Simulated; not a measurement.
# Cl12Mo4, BLYP: a self-consistent calculation at fixed positions

Program: an electronic-structure code (development build), plane waves with its own PAW datasets. The cell is a known structure type with other elements put in, then strained and with its atoms displaced. It was generated, and needn't be a real material.

## Input

Lengths are in Å, energies in eV and positions fractional. Keys for the starting density, mixing and convergence are left out.

```yaml
crystal:
  lattice:
    - [6.17911, 0.01782, -0.042141]
    - [0.030865, 10.928008, 0.044584]
    - [-0.038722, 0.023652, 5.756863]
  atoms:
    - { symbol: Cl, position: [0.597529, 0.591749, 0.247682] }
    - { symbol: Cl, position: [0.425435, 0.404946, 0.765038] }
    - { symbol: Cl, position: [0.58888, 0.889847, 0.262376] }
    - { symbol: Cl, position: [0.407046, 0.091049, 0.77377] }
    - { symbol: Cl, position: [0.55655, 0.240588, 0.239863] }
    - { symbol: Cl, position: [0.422124, 0.752567, 0.750573] }
    - { symbol: Cl, position: [0.923636, 0.258068, 0.750826] }
    - { symbol: Cl, position: [0.050381, 0.743408, 0.248029] }
    - { symbol: Mo, position: [0.25841, 0.253969, 0.018598] }
    - { symbol: Mo, position: [0.758636, 0.750741, 0.516022] }
    - { symbol: Mo, position: [0.253395, 0.251485, 0.482191] }
    - { symbol: Mo, position: [0.748368, 0.747891, 0.995554] }
    - { symbol: Cl, position: [0.091627, 0.396452, 0.25219] }
    - { symbol: Cl, position: [0.894708, 0.598677, 0.743679] }
    - { symbol: Cl, position: [0.09321, 0.093401, 0.262538] }
    - { symbol: Cl, position: [0.908105, 0.91343, 0.748222] }
kpoints:
  mp_grid: { grid: [3, 2, 3], shift: [0.0, 0.5, 0.0] }
magnetization:
  spin_polarized: false
scf:
  occupations: { method: fermi_dirac }
  lower_state_search: "off"
hamiltonian:
  pseudopotentials: { kind: paw }
  xc: blyp
basis:
  ecutwfc: 420
```

## Result

- Free energy: -32903.0026 eV per cell, -2056.4377 eV per atom (its zero depends on the PAW datasets)
- Energy extrapolated to zero smearing: -32902.5642 eV per cell
- Valence electrons: 140
- k-points at the start of the run: 9
- Spin: not polarised

Electrons near each atom are the smooth valence density's integral over a sphere (radii in Å: Cl 1.28, Mo 1.40). The spheres may overlap, only waves up to 11 Å⁻¹ are summed, and the values aren't ionic charges.

| Atom | Electrons |
|---|---|
| Cl 1 | 6.25 |
| Cl 2 | 6.23 |
| Cl 3 | 6.32 |
| Cl 4 | 6.23 |
| Cl 5 | 6.40 |
| Cl 6 | 6.25 |
| Cl 7 | 6.21 |
| Cl 8 | 6.31 |
| Mo 9 | 12.83 |
| Mo 10 | 12.82 |
| Mo 11 | 12.73 |
| Mo 12 | 12.75 |
| Cl 13 | 6.39 |
| Cl 14 | 6.38 |
| Cl 15 | 6.28 |
| Cl 16 | 6.25 |

Long-wave Fourier components of the smooth valence density, as the integral over the cell of the density times exp(-iG·r), in electrons:

| h k l | d, Å | Re | Im |
|---|---|---|---|
| 0 1 0 | 10.928 | -0.49 | 0.13 |
| 1 0 0 | 6.179 | -0.83 | 1.16 |
| 0 0 1 | 5.756 | 0.76 | -1.08 |
| 0 2 0 | 5.464 | -51.8 | 0.56 |
| 1 1 0 | 5.392 | -49.8 | 0.34 |
| 1 -1 0 | 5.365 | 50.0 | -2.27 |
| 0 1 1 | 5.110 | -4.50 | -0.79 |
| 0 1 -1 | 5.076 | 3.16 | -1.33 |
| 1 0 -1 | 4.240 | 1.65 | -0.14 |
| 1 0 1 | 4.184 | -6.70 | -0.87 |
| 1 2 0 | 4.105 | 1.28 | -0.13 |
| 1 -2 0 | 4.081 | -0.59 | 0.09 |
| 0 2 1 | 3.979 | -1.12 | 2.14 |
| 1 -1 -1 | 3.956 | -1.11 | 1.43 |

This state isn't known to be the ground state.
